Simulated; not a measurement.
# V2O2, PBE: a self-consistent calculation at fixed positions

Program: an electronic-structure code (development build), plane waves with its own PAW datasets. The cell is a known structure type with other elements put in, at an estimated volume. It was generated, and needn't be a real material.

## Input

Lengths are in Å, energies in eV and positions fractional. Keys for the starting density, mixing and convergence are left out.

```yaml
crystal:
  lattice:
    - [2.30676286, 2.30676286, 0.0]
    - [-2.30676286, 2.30676286, 0.0]
    - [0.0, 0.0, 4.61352573]
  atoms:
    - { symbol: V, position: [0.0, 0.0, 0.0], spin: 3.0 }
    - { symbol: V, position: [0.5, 0.5, 0.5], spin: -3.0 }
    - { symbol: O, position: [0.5, 0.0, 0.25] }
    - { symbol: O, position: [0.0, 0.5, 0.75] }
kpoints:
  mp_grid: { grid: [6, 6, 4], shift: [0.5, 0.5, 0.0] }
magnetization:
  spin_polarized: true
scf:
  occupations: { method: fermi_dirac, width: 0.0397 }
hamiltonian:
  pseudopotentials: { kind: paw }
  xc: pbe
basis:
  ecutwfc: 420
```

## Result

- Free energy: -6961.1279 eV per cell, -1740.2820 eV per atom (its zero depends on the PAW datasets)
- Energy extrapolated to zero smearing: -6961.1214 eV per cell
- Valence electrons: 38
- k-points at the start of the run: 18
- Spin: collinear
- Total spin moment of the cell: about 0.0 μB

Electrons near each atom are the smooth valence density's integral over a sphere (radii in Å: V 1.40, O 0.95). The spheres may overlap, only waves up to 11 Å⁻¹ are summed, and the values aren't ionic charges. The spin moments are the program's own, from other spheres that don't overlap.

| Atom | Electrons | Spin moment, μB |
|---|---|---|
| V 1 | 12.56 | 1.41 |
| V 2 | 12.56 | -1.41 |
| O 3 | 5.75 | 0.00 |
| O 4 | 5.75 | 0.00 |

Long-wave Fourier components of the smooth valence density, as its integral over the cell times exp(-iG·r), in electrons:

| h k l | d, Å | Re | Im |
|---|---|---|---|
| 0 1 1 | 2.664 | 15.3 | -8.16 |
| 0 1 -1 | 2.664 | 15.3 | 8.16 |
| 1 0 1 | 2.664 | 15.3 | 8.16 |
| 1 0 -1 | 2.664 | 15.3 | -8.16 |
| 0 0 2 | 2.307 | 6.28 | 0.00 |
| 1 -1 0 | 2.307 | 6.26 | 0.00 |
| 1 1 0 | 2.307 | 6.26 | 0.00 |
| 1 -1 2 | 1.631 | 13.0 | 0.00 |
| 1 -1 -2 | 1.631 | 13.0 | 0.00 |
| 1 1 2 | 1.631 | 13.0 | 0.00 |
| 1 1 -2 | 1.631 | 13.0 | 0.00 |
| 2 0 0 | 1.631 | 13.0 | 0.00 |
| 0 2 0 | 1.631 | 13.0 | 0.00 |
| 0 1 3 | 1.391 | 6.52 | 2.93 |

This state isn't known to be the ground state.
